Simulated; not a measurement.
# K2CdSeO6, PBEsol: a self-consistent calculation at fixed positions

Program: an electronic-structure code (development build), plane waves with its own PAW datasets. The cell is a crystal's, with a point defect. It was generated, and needn't be a real material.

## Input

Lengths are in Å, energies in eV and positions fractional. Keys for the starting density, mixing and convergence are left out.

```yaml
crystal:
  lattice:
    - [5.787678, -0.015051, 0.039136]
    - [-2.906874, 5.058416, 0.000631]
    - [0.052076, -3.3414, 6.315614]
  atoms:
    - { symbol: K, position: [0.794233, 0.58877, 0.397903] }
    - { symbol: K, position: [0.204017, 0.410589, 0.599307] }
    - { symbol: Cd, position: [0.005101, 0.02294, 0.020002] }
    - { symbol: Se, position: [0.630925, 0.239346, 0.873865] }
    - { symbol: O, position: [0.750053, 0.0209, 0.757004] }
    - { symbol: O, position: [0.756413, 0.499018, 0.776377] }
    - { symbol: O, position: [0.287334, 0.026729, 0.774228] }
    - { symbol: O, position: [0.281537, 0.998831, 0.23653] }
    - { symbol: O, position: [0.716844, 0.974172, 0.234049] }
    - { symbol: O, position: [0.262318, 0.519504, 0.241048] }
kpoints:
  mp_grid: { grid: [4, 4, 3], shift: [0.5, 0.0, 0.5] }
magnetization:
  spin_polarized: false
scf:
  occupations: { method: cold, width: 0.1396 }
  lower_state_search: "off"
hamiltonian:
  pseudopotentials: { kind: paw }
  xc: pbesol
total_charge: -1
basis:
  ecutwfc: 420
```

## Result

- Free energy: -19991.2480 eV per cell, -1999.1248 eV per atom (its zero depends on the PAW datasets)
- Energy extrapolated to zero smearing: -19991.2668 eV per cell
- Valence electrons: 91
- k-points at the start of the run: 24
- Spin: not polarised

Electrons near each atom are the smooth valence density's integral over a sphere (radii in Å: K 1.40, Cd 1.40, Se 1.40, O 0.95). The spheres may overlap, only waves up to 11 Å⁻¹ are summed, and the values aren't ionic charges.

| Atom | Electrons |
|---|---|
| K 1 | 7.83 |
| K 2 | 7.83 |
| Cd 3 | 18.68 |
| Se 4 | 16.88 |
| O 5 | 5.76 |
| O 6 | 5.68 |
| O 7 | 5.74 |
| O 8 | 5.29 |
| O 9 | 5.30 |
| O 10 | 5.31 |

Long-wave Fourier components of the smooth valence density, as its integral over the cell times exp(-iG·r), in electrons:

| h k l | d, Å | Re | Im |
|---|---|---|---|
| 0 0 1 | 6.329 | 19.0 | 7.53 |
| 0 1 -1 | 4.871 | 10.6 | -10.2 |
| 1 0 0 | 4.863 | 7.88 | 9.36 |
| 1 -1 0 | 4.856 | 7.13 | -6.41 |
| 0 1 0 | 4.474 | 16.3 | -15.3 |
| 1 -1 1 | 4.461 | 15.0 | -13.9 |
| 1 0 -1 | 4.402 | 16.7 | 12.9 |
| 1 0 1 | 3.473 | -3.27 | -0.30 |
| 0 1 -2 | 3.445 | -3.98 | 1.80 |
| 1 -1 -1 | 3.440 | -3.15 | 3.36 |
| 0 0 2 | 3.164 | -10.1 | 8.62 |
| 0 1 1 | 3.047 | 34.5 | -10.5 |
| 1 -1 2 | 3.043 | 35.7 | -10.2 |
| 1 0 -2 | 3.003 | 34.7 | 9.68 |

This state isn't known to be the ground state.
